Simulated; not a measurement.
# Si2Pt2Th, r2SCAN: a self-consistent calculation at fixed positions

Program: an electronic-structure code (development build), plane waves with its own PAW datasets. The cell matches entry 1538199 of the Crystallography Open Database, at 0.987 times its volume per atom.

## Input

Lengths are in Å, energies in eV and positions fractional. Keys for the starting density, mixing and convergence are left out.

```yaml
crystal:
  lattice:
    - [0.0, 4.236564, 0.0]
    - [4.236564, 0.0, 0.0]
    - [2.118282, 2.118282, -4.870888]
  atoms:
    - { symbol: Si, position: [0.375, 0.375, 0.25] }
    - { symbol: Si, position: [0.625, 0.625, 0.75] }
    - { symbol: Pt, position: [0.75, 0.25, 0.5] }
    - { symbol: Pt, position: [0.25, 0.75, 0.5] }
    - { symbol: Th, position: [0.0, 0.0, 0.0] }
kpoints:
  mp_grid: { grid: [5, 5, 4], shift: [0.0, 0.0, 0.0] }
magnetization:
  spin_polarized: false
scf:
  occupations: { method: tetrahedron }
  lower_state_search: "off"
hamiltonian:
  pseudopotentials: { kind: paw }
  xc: r2scan
basis:
  ecutwfc: 500
```

## Result

- Free energy: -39601.5615 eV per cell, -7920.3123 eV per atom (its zero depends on the PAW datasets)
- Valence electrons: 56
- k-points at the start of the run: 33
- Spin: not polarised

Electrons near each atom are the smooth valence density's integral over a sphere (radii in Å: Si 1.40, Pt 1.40, Th 1.40). The spheres may overlap, only waves up to 11 Å⁻¹ are summed, and the values aren't ionic charges.

| Atom | Electrons |
|---|---|
| Si 1 | 3.89 |
| Si 2 | 3.89 |
| Pt 3 | 17.36 |
| Pt 4 | 17.36 |
| Th 5 | 8.51 |

Long-wave Fourier components of the smooth valence density, as its integral over the cell times exp(-iG·r), in electrons:

| h k l | d, Å | Re | Im |
|---|---|---|---|
| 0 0 1 | 4.871 | -21.9 | 0.00 |
| 0 1 0 | 3.885 | 3.14 | 0.00 |
| 0 1 1 | 3.885 | 3.14 | 0.00 |
| 1 0 0 | 3.885 | 3.14 | 0.00 |
| 1 0 1 | 3.885 | 3.14 | 0.00 |
| 1 1 1 | 2.996 | -16.0 | 0.00 |
| 1 -1 0 | 2.996 | -16.0 | 0.00 |
| 0 1 2 | 2.577 | 3.43 | 0.00 |
| 0 1 -1 | 2.577 | 3.43 | 0.00 |
| 1 0 2 | 2.577 | 3.43 | 0.00 |
| 1 0 -1 | 2.577 | 3.43 | 0.00 |
| 1 1 0 | 2.552 | 20.9 | 0.00 |
| 1 1 2 | 2.552 | 20.9 | 0.00 |
| 1 -1 1 | 2.552 | 20.9 | 0.00 |

This state isn't known to be the ground state.
